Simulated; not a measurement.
# Cl8Bi2, r2SCAN: a self-consistent calculation at fixed positions

Program: an electronic-structure code (development build), plane waves with its own PAW datasets. The system is an isolated atom, molecule or cluster in a periodic box.

## Input

Lengths are in Å, energies in eV and positions fractional. Keys for the starting density, mixing and convergence are left out.

```yaml
crystal:
  lattice:
    - [14.686644, 0.0, 0.0]
    - [0.0, 14.374571, 0.0]
    - [0.0, 0.0, 13.195506]
  atoms:
    - { symbol: Cl, position: [0.279314781, 0.469529882, 0.575566505] }
    - { symbol: Cl, position: [0.49095195, 0.285378731, 0.674326894] }
    - { symbol: Cl, position: [0.455529878, 0.38089211, 0.410779669] }
    - { symbol: Cl, position: [0.720685219, 0.3894955, 0.689121689] }
    - { symbol: Bi, position: [0.594591983, 0.365890029, 0.544663588] }
    - { symbol: Cl, position: [0.352129062, 0.714621269, 0.51643434] }
    - { symbol: Bi, position: [0.396132166, 0.546147723, 0.451676401] }
    - { symbol: Cl, position: [0.53367824, 0.53056974, 0.578000184] }
    - { symbol: Cl, position: [0.501538641, 0.622070547, 0.310878311] }
    - { symbol: Cl, position: [0.709539608, 0.443342209, 0.417808783] }
kpoints:
  mp_grid: { grid: [1, 1, 1], shift: [0.0, 0.0, 0.0] }
magnetization:
  spin_polarized: false
scf:
  occupations: { method: gaussian, width: 0.01 }
  lower_state_search: "off"
hamiltonian:
  pseudopotentials: { kind: paw }
  xc: r2scan
basis:
  ecutwfc: 500
```

## Result

- Free energy: -33495.8040 eV per cell, -3349.5804 eV per atom (its zero depends on the PAW datasets)
- Energy extrapolated to zero smearing: -33495.8040 eV per cell
- Valence electrons: 86
- k-points at the start of the run: 1
- Spin: not polarised

Electrons near each atom are the smooth valence density's integral over a sphere (radii in Å: Cl 1.28, Bi 1.40). The spheres may overlap, only waves up to 11 Å⁻¹ are summed, and the values aren't ionic charges.

| Atom | Electrons |
|---|---|
| Cl 1 | 6.09 |
| Cl 2 | 6.11 |
| Cl 3 | 6.19 |
| Cl 4 | 6.08 |
| Bi 5 | 12.54 |
| Cl 6 | 6.09 |
| Bi 7 | 12.53 |
| Cl 8 | 6.19 |
| Cl 9 | 6.08 |
| Cl 10 | 6.09 |

Long-wave Fourier components of the smooth valence density, as its integral over the cell times exp(-iG·r), in electrons:

| h k l | d, Å | Re | Im |
|---|---|---|---|
| 1 0 0 | 14.687 | -58.3 | -0.26 |
| 0 1 0 | 14.375 | -61.2 | -13.1 |
| 0 0 1 | 13.195 | -65.7 | 5.90 |
| 1 1 0 | 10.273 | 56.4 | 7.25 |
| 1 -1 0 | 10.273 | 23.2 | -8.69 |
| 1 0 1 | 9.816 | 39.4 | 3.59 |
| 1 0 -1 | 9.816 | 49.6 | 4.69 |
| 0 1 1 | 9.721 | 61.6 | 7.37 |
| 0 1 -1 | 9.721 | 34.1 | 8.97 |
| 1 1 1 | 8.106 | -51.7 | -7.15 |
| 1 1 -1 | 8.106 | -38.0 | -8.98 |
| 1 -1 1 | 8.106 | -4.60 | -3.04 |
| 1 -1 -1 | 8.106 | -32.0 | 10.2 |
| 2 0 0 | 7.343 | 12.7 | 4.85 |

This state isn't known to be the ground state.
